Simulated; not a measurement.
# Sn2O2, r2SCAN: a self-consistent calculation at fixed positions

Program: an electronic-structure code (development build), plane waves with its own PAW datasets. The cell matches entry 7206470 of the Crystallography Open Database, at 0.978 times its volume per atom.

## Input

Lengths are in Å, energies in eV and positions fractional. Keys for the starting density, mixing and convergence are left out.

```yaml
crystal:
  lattice:
    - [3.82121399, 0.0, 0.0]
    - [0.0, 3.82121399, 0.0]
    - [0.0, 0.0, 4.85816524]
  atoms:
    - { symbol: Sn, position: [0.25, 0.25, 0.2377] }
    - { symbol: Sn, position: [0.75, 0.75, 0.7623] }
    - { symbol: O, position: [0.75, 0.25, 0.0] }
    - { symbol: O, position: [0.25, 0.75, 0.0] }
kpoints:
  mp_grid: { grid: [5, 5, 4], shift: [0.0, 0.0, 0.0] }
magnetization:
  spin_polarized: false
scf:
  occupations: { method: fermi_dirac, width: 0.0493 }
  lower_state_search: "off"
hamiltonian:
  pseudopotentials: { kind: paw }
  xc: r2scan
basis:
  ecutwfc: 500
```

## Result

- Free energy: -13214.6837 eV per cell, -3303.6709 eV per atom (its zero depends on the PAW datasets)
- Energy extrapolated to zero smearing: -13214.6837 eV per cell
- Valence electrons: 40
- k-points at the start of the run: 18
- Spin: not polarised

Electrons near each atom are the smooth valence density's integral over a sphere (radii in Å: Sn 1.40, O 0.95). The spheres may overlap, only waves up to 11 Å⁻¹ are summed, and the values aren't ionic charges.

| Atom | Electrons |
|---|---|
| Sn 1 | 12.17 |
| Sn 2 | 12.17 |
| O 3 | 5.72 |
| O 4 | 5.72 |

Long-wave Fourier components of the smooth valence density, as its integral over the cell times exp(-iG·r), in electrons:

| h k l | d, Å | Re | Im |
|---|---|---|---|
| 0 0 1 | 4.858 | 12.3 | 0.00 |
| 0 1 1 | 3.003 | -16.2 | 0.00 |
| 0 1 -1 | 3.003 | 16.2 | 0.00 |
| 1 0 1 | 3.003 | -16.2 | 0.00 |
| 1 0 -1 | 3.003 | 16.2 | 0.00 |
| 1 1 0 | 2.702 | -6.45 | 0.00 |
| 1 -1 0 | 2.702 | 6.45 | 0.00 |
| 0 0 2 | 2.429 | -5.32 | 0.00 |
| 1 1 1 | 2.361 | 6.67 | 0.00 |
| 1 1 -1 | 2.361 | 6.67 | 0.00 |
| 1 -1 1 | 2.361 | -6.67 | 0.00 |
| 1 -1 -1 | 2.361 | -6.67 | 0.00 |
| 0 1 2 | 2.050 | -1.54 | 0.00 |
| 0 1 -2 | 2.050 | 1.54 | 0.00 |

This state isn't known to be the ground state.
